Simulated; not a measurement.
# Ru2Sn8Mg2, r2SCAN: a self-consistent calculation at fixed positions

Program: an electronic-structure code (development build), plane waves with its own PAW datasets. The cell is disordered. It was generated, and needn't be a real material.

## Input

Lengths are in Å, energies in eV and positions fractional. Keys for the starting density, mixing and convergence are left out.

```yaml
crystal:
  lattice:
    - [7.71744, 0.568123, 1.857803]
    - [1.05896, 6.276428, 0.061402]
    - [-0.114052, 1.221926, 5.928075]
  atoms:
    - { symbol: Ru, position: [0.747874, 0.149188, 0.663724] }
    - { symbol: Ru, position: [0.155762, 0.754988, 0.194813] }
    - { symbol: Sn, position: [0.473202, 0.48332, 0.881395] }
    - { symbol: Sn, position: [0.63617, 0.464146, 0.269068] }
    - { symbol: Sn, position: [0.016451, 0.43988, 0.583628] }
    - { symbol: Sn, position: [0.50298, 0.894331, 0.992705] }
    - { symbol: Sn, position: [0.382271, 0.234561, 0.590405] }
    - { symbol: Sn, position: [0.764405, 0.804285, 0.397074] }
    - { symbol: Sn, position: [0.387941, 0.806988, 0.488624] }
    - { symbol: Sn, position: [0.89646, 0.728407, 0.926339] }
    - { symbol: Mg, position: [0.928312, 0.172177, 0.031803] }
    - { symbol: Mg, position: [0.229397, 0.231799, 0.197009] }
kpoints:
  mp_grid: { grid: [3, 3, 3], shift: [0.5, 0.5, 0.5] }
magnetization:
  spin_polarized: false
scf:
  occupations: { method: fermi_dirac }
  lower_state_search: "off"
hamiltonian:
  pseudopotentials: { kind: paw }
  xc: r2scan
basis:
  ecutwfc: 500
```

## Result

- Free energy: -63937.8938 eV per cell, -5328.1578 eV per atom (its zero depends on the PAW datasets)
- Energy extrapolated to zero smearing: -63937.7447 eV per cell
- Valence electrons: 164
- k-points at the start of the run: 14
- Spin: not polarised

Electrons near each atom are the smooth valence density's integral over a sphere (radii in Å: Ru 1.40, Sn 1.40, Mg 1.40). The spheres may overlap, only waves up to 11 Å⁻¹ are summed, and the values aren't ionic charges.

| Atom | Electrons |
|---|---|
| Ru 1 | 14.89 |
| Ru 2 | 14.83 |
| Sn 3 | 12.31 |
| Sn 4 | 12.37 |
| Sn 5 | 12.29 |
| Sn 6 | 12.31 |
| Sn 7 | 12.32 |
| Sn 8 | 12.29 |
| Sn 9 | 12.34 |
| Sn 10 | 12.24 |
| Mg 11 | 8.86 |
| Mg 12 | 8.90 |

Long-wave Fourier components of the smooth valence density, as its integral over the cell times exp(-iG·r), in electrons:

| h k l | d, Å | Re | Im |
|---|---|---|---|
| 1 0 0 | 7.603 | -11.0 | 7.24 |
| 0 1 0 | 6.108 | -3.56 | 7.51 |
| 0 0 1 | 5.822 | -2.69 | -4.79 |
| 1 1 0 | 5.298 | -2.02 | 4.35 |
| 1 0 1 | 5.102 | -6.51 | -5.42 |
| 0 1 1 | 4.601 | 21.6 | 10.2 |
| 1 1 1 | 4.580 | -1.45 | -5.30 |
| 1 -1 0 | 4.361 | -1.44 | 1.24 |
| 1 0 -1 | 4.256 | 15.8 | 4.81 |
| 0 1 -1 | 3.911 | -15.8 | 8.32 |
| 2 0 0 | 3.801 | 3.88 | 14.6 |
| 2 1 0 | 3.557 | -15.3 | 17.0 |
| 1 -1 -1 | 3.505 | 22.4 | 6.92 |
| 2 0 1 | 3.494 | -5.77 | 15.7 |

This state isn't known to be the ground state.
